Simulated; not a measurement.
# O6W2, revPBE: a self-consistent calculation at fixed positions

Program: an electronic-structure code (development build), plane waves with its own PAW datasets. The cell matches entry 1521534 of the Crystallography Open Database, at 1.000 times its volume per atom.

## Input

Lengths are in Å, energies in eV and positions fractional. Keys for the starting density, mixing and convergence are left out.

```yaml
crystal:
  lattice:
    - [5.558, 0.0, 0.0]
    - [0.0, 5.558, 0.0]
    - [0.0, 0.0, 3.745]
  atoms:
    - { symbol: O, position: [0.25, 0.25, 0.478] }
    - { symbol: O, position: [0.75, 0.75, 0.522] }
    - { symbol: W, position: [0.25, 0.25, 0.9271] }
    - { symbol: W, position: [0.75, 0.75, 0.0729] }
    - { symbol: O, position: [0.0, 0.0, 0.0] }
    - { symbol: O, position: [0.5, 0.0, 0.0] }
    - { symbol: O, position: [0.5, 0.5, 0.0] }
    - { symbol: O, position: [0.0, 0.5, 0.0] }
kpoints:
  mp_grid: { grid: [3, 3, 5], shift: [0.5, 0.5, 0.0] }
magnetization:
  spin_polarized: false
scf:
  occupations: { method: fermi_dirac }
  lower_state_search: "off"
hamiltonian:
  pseudopotentials: { kind: paw }
  xc: revpbe
basis:
  ecutwfc: 420
```

## Result

- Free energy: -24201.5452 eV per cell, -3025.1931 eV per atom (its zero depends on the PAW datasets)
- Energy extrapolated to zero smearing: -24201.5449 eV per cell
- Valence electrons: 64
- k-points at the start of the run: 9
- Spin: not polarised

Electrons near each atom are the smooth valence density's integral over a sphere (radii in Å: O 0.95, W 1.40). The spheres may overlap, only waves up to 11 Å⁻¹ are summed, and the values aren't ionic charges.

| Atom | Electrons |
|---|---|
| O 1 | 5.94 |
| O 2 | 5.94 |
| W 3 | 13.45 |
| W 4 | 13.45 |
| O 5 | 5.71 |
| O 6 | 5.71 |
| O 7 | 5.71 |
| O 8 | 5.71 |

Long-wave Fourier components of the smooth valence density, as its integral over the cell times exp(-iG·r), in electrons:

| h k l | d, Å | Re | Im |
|---|---|---|---|
| 1 1 0 | 3.930 | -28.0 | 0.00 |
| 1 -1 0 | 3.930 | 28.0 | 0.00 |
| 0 0 1 | 3.745 | 25.7 | 0.00 |
| 0 1 1 | 3.106 | 5.32 | 0.00 |
| 0 1 -1 | 3.106 | -5.32 | 0.00 |
| 1 0 1 | 3.106 | 5.32 | 0.00 |
| 1 0 -1 | 3.106 | -5.32 | 0.00 |
| 0 2 0 | 2.779 | -4.46 | 0.00 |
| 2 0 0 | 2.779 | -4.46 | 0.00 |
| 1 1 1 | 2.711 | -2.99 | 0.00 |
| 1 1 -1 | 2.711 | -2.99 | 0.00 |
| 1 -1 1 | 2.711 | 2.99 | 0.00 |
| 1 -1 -1 | 2.711 | 2.99 | 0.00 |
| 0 2 1 | 2.232 | 12.1 | 0.00 |

This state isn't known to be the ground state.
